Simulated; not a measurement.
# Hg8I4O4, r2SCAN: a self-consistent calculation at fixed positions

Program: an electronic-structure code (development build), plane waves with its own PAW datasets. The cell is strained, with displaced atoms. It was generated, and needn't be a real material.

## Input

Lengths are in Å, energies in eV and positions fractional. Keys for the starting density, mixing and convergence are left out.

```yaml
crystal:
  lattice:
    - [0.020195, 6.876403, 0.033968]
    - [8.838777, -3.41274, -0.109023]
    - [1.424469, -0.028037, -6.601513]
  atoms:
    - { symbol: Hg, position: [0.768363, 0.817538, 0.788374] }
    - { symbol: Hg, position: [0.871094, 0.158691, 0.747311] }
    - { symbol: Hg, position: [0.245068, 0.159413, 0.218201] }
    - { symbol: Hg, position: [0.085394, 0.889737, 0.261328] }
    - { symbol: Hg, position: [0.313437, 0.488376, 0.784526] }
    - { symbol: Hg, position: [0.833124, 0.480754, 0.749163] }
    - { symbol: Hg, position: [0.625416, 0.508902, 0.165607] }
    - { symbol: Hg, position: [0.102848, 0.466848, 0.305376] }
    - { symbol: I, position: [0.503166, 0.244934, 0.634196] }
    - { symbol: I, position: [0.213065, 0.781855, 0.880143] }
    - { symbol: I, position: [0.56395, 0.768901, 0.353245] }
    - { symbol: I, position: [0.788945, 0.232964, 0.187897] }
    - { symbol: O, position: [0.678156, 0.595446, 0.824209] }
    - { symbol: O, position: [0.071461, 0.408894, 0.670961] }
    - { symbol: O, position: [0.323564, 0.378876, 0.159472] }
    - { symbol: O, position: [0.914511, 0.598876, 0.389056] }
kpoints:
  mp_grid: { grid: [3, 2, 3], shift: [0.5, 0.0, 0.0] }
magnetization:
  spin_polarized: false
scf:
  occupations: { method: fermi_dirac }
  lower_state_search: "off"
hamiltonian:
  pseudopotentials: { kind: paw }
  xc: r2scan
basis:
  ecutwfc: 500
```

## Result

- Free energy: -142999.0139 eV per cell, -8937.4384 eV per atom (its zero depends on the PAW datasets)
- Energy extrapolated to zero smearing: -142999.0118 eV per cell
- Valence electrons: 252
- k-points at the start of the run: 10
- Spin: not polarised

Electrons near each atom are the smooth valence density's integral over a sphere (radii in Å: Hg 1.40, I 1.40, O 0.95). The spheres may overlap, only waves up to 11 Å⁻¹ are summed, and the values aren't ionic charges.

| Atom | Electrons |
|---|---|
| Hg 1 | 18.68 |
| Hg 2 | 18.51 |
| Hg 3 | 18.97 |
| Hg 4 | 18.62 |
| Hg 5 | 18.90 |
| Hg 6 | 18.89 |
| Hg 7 | 18.62 |
| Hg 8 | 18.51 |
| I 9 | 15.13 |
| I 10 | 15.07 |
| I 11 | 15.06 |
| I 12 | 15.13 |
| O 13 | 5.80 |
| O 14 | 5.82 |
| O 15 | 5.76 |
| O 16 | 5.47 |

Long-wave Fourier components of the smooth valence density, as the integral over the cell of the density times exp(-iG·r), in electrons:

| h k l | d, Å | Re | Im |
|---|---|---|---|
| 0 1 0 | 8.630 | -43.1 | -9.60 |
| 0 0 1 | 6.586 | 8.99 | 0.19 |
| 1 0 0 | 6.405 | 17.1 | 11.2 |
| 1 -1 0 | 6.371 | 13.7 | -3.01 |
| 0 1 1 | 5.903 | -6.49 | -5.76 |
| 1 -1 -1 | 4.802 | 27.5 | 6.29 |
| 1 0 1 | 4.769 | -30.2 | -4.26 |
| 0 1 -1 | 4.753 | 3.80 | 16.3 |
| 1 0 -1 | 4.433 | 28.6 | -0.92 |
| 1 1 0 | 4.430 | 6.26 | -6.03 |
| 1 -2 0 | 4.396 | 3.73 | -22.8 |
| 1 -1 1 | 4.385 | -7.84 | -17.5 |
| 0 2 0 | 4.315 | -3.75 | 13.8 |
| 0 2 1 | 4.042 | 4.70 | -3.06 |

This state isn't known to be the ground state.
